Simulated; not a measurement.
# HS, r2SCAN: a self-consistent calculation at fixed positions

Program: an electronic-structure code (development build), plane waves with its own PAW datasets. The cell is a known structure type with other elements put in, at an estimated volume. It was generated, and needn't be a real material.

## Input

Lengths are in Å, energies in eV and positions fractional. Keys for the starting density, mixing and convergence are left out.

```yaml
crystal:
  lattice:
    - [0.0, 2.357501, 2.357501]
    - [2.357501, 0.0, 2.357501]
    - [2.357501, 2.357501, 0.0]
  atoms:
    - { symbol: H, position: [0.0, 0.0, 0.0] }
    - { symbol: S, position: [0.25, 0.25, 0.25] }
kpoints:
  mp_grid: { grid: [7, 7, 7], shift: [0.0, 0.0, 0.0] }
magnetization:
  spin_polarized: false
scf:
  occupations: { method: fermi_dirac }
  lower_state_search: "off"
hamiltonian:
  pseudopotentials: { kind: paw }
  xc: r2scan
basis:
  ecutwfc: 500
```

## Result

- Free energy: -919.7023 eV per cell, -459.8511 eV per atom (its zero depends on the PAW datasets)
- Energy extrapolated to zero smearing: -919.6759 eV per cell
- Valence electrons: 7
- k-points at the start of the run: 20
- Spin: not polarised

Electrons near each atom are the smooth valence density's integral over a sphere (radii in Å: H 0.66, S 1.32). The spheres may overlap, only waves up to 11 Å⁻¹ are summed, and the values aren't ionic charges.

| Atom | Electrons |
|---|---|
| H 1 | 0.46 |
| S 2 | 4.95 |

Long-wave Fourier components of the smooth valence density, as its integral over the cell times exp(-iG·r), in electrons:

| h k l | d, Å | Re | Im |
|---|---|---|---|
| 0 0 1 | 2.722 | 0.50 | -2.07 |
| 0 1 0 | 2.722 | 0.50 | -2.07 |
| 1 0 0 | 2.722 | 0.50 | -2.07 |
| 1 1 1 | 2.722 | 0.50 | 2.07 |
| 0 1 1 | 2.357 | -1.03 | 0.00 |
| 1 0 1 | 2.357 | -1.03 | 0.00 |
| 1 1 0 | 2.357 | -1.03 | 0.00 |
| 0 1 -1 | 1.667 | 0.42 | 0.00 |
| 1 0 -1 | 1.667 | 0.42 | 0.00 |
| 1 1 2 | 1.667 | 0.42 | 0.00 |
| 1 2 1 | 1.667 | 0.42 | 0.00 |
| 1 -1 0 | 1.667 | 0.42 | 0.00 |
| 2 1 1 | 1.667 | 0.42 | 0.00 |
| 0 1 2 | 1.422 | 0.11 | -0.08 |

This state isn't known to be the ground state.
